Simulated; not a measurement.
# Be2O2, PBEsol: a self-consistent calculation at fixed positions

Program: an electronic-structure code (development build), plane waves with its own PAW datasets. The cell matches entry 9014858 of the Crystallography Open Database, at 1.037 times its volume per atom.

## Input

Lengths are in Å, energies in eV and positions fractional. Keys for the starting density, mixing and convergence are left out.

```yaml
crystal:
  lattice:
    - [2.73124142, 0.0, 0.0]
    - [-1.36562071, 2.36532815, 0.0]
    - [0.0, 0.0, 4.43104267]
  atoms:
    - { symbol: Be, position: [0.33333, 0.66667, 0.0] }
    - { symbol: Be, position: [0.66666, 0.33333, 0.5] }
    - { symbol: O, position: [0.33333, 0.66667, 0.3772] }
    - { symbol: O, position: [0.66666, 0.33333, 0.8772] }
kpoints:
  mp_grid: { grid: [7, 7, 4], shift: [0.0, 0.0, 0.0] }
magnetization:
  spin_polarized: false
scf:
  occupations: { method: tetrahedron }
hamiltonian:
  pseudopotentials: { kind: paw }
  xc: pbesol
basis:
  ecutwfc: 420
```

## Result

- Free energy: -1308.4950 eV per cell, -327.1237 eV per atom (its zero depends on the PAW datasets)
- Valence electrons: 16
- k-points at the start of the run: 24
- Spin: not polarised

Electrons near each atom are the smooth valence density's integral over a sphere (radii in Å: Be 1.31, O 0.95). The spheres may overlap, only waves up to 11 Å⁻¹ are summed, and the values aren't ionic charges.

| Atom | Electrons |
|---|---|
| Be 1 | 4.16 |
| Be 2 | 4.16 |
| O 3 | 5.89 |
| O 4 | 5.89 |

Long-wave Fourier components of the smooth valence density, as its integral over the cell times exp(-iG·r), in electrons:

| h k l | d, Å | Re | Im |
|---|---|---|---|
| 0 1 0 | 2.365 | -4.01 | 0.00 |
| 1 0 0 | 2.365 | -4.01 | 0.00 |
| 1 -1 0 | 2.365 | -4.01 | 0.00 |
| 0 0 2 | 2.216 | 0.56 | 7.01 |
| 0 1 1 | 2.087 | 3.92 | -3.80 |
| 0 1 -1 | 2.087 | -3.92 | -3.80 |
| 1 0 1 | 2.087 | -3.92 | 3.80 |
| 1 0 -1 | 2.087 | 3.92 | 3.80 |
| 1 -1 1 | 2.087 | 3.92 | -3.80 |
| 1 -1 -1 | 2.087 | -3.92 | -3.80 |
| 0 1 2 | 1.617 | -0.06 | -2.11 |
| 0 1 -2 | 1.617 | -0.06 | 2.11 |
| 1 0 2 | 1.617 | -0.06 | -2.11 |
| 1 0 -2 | 1.617 | -0.06 | 2.11 |

This state isn't known to be the ground state.
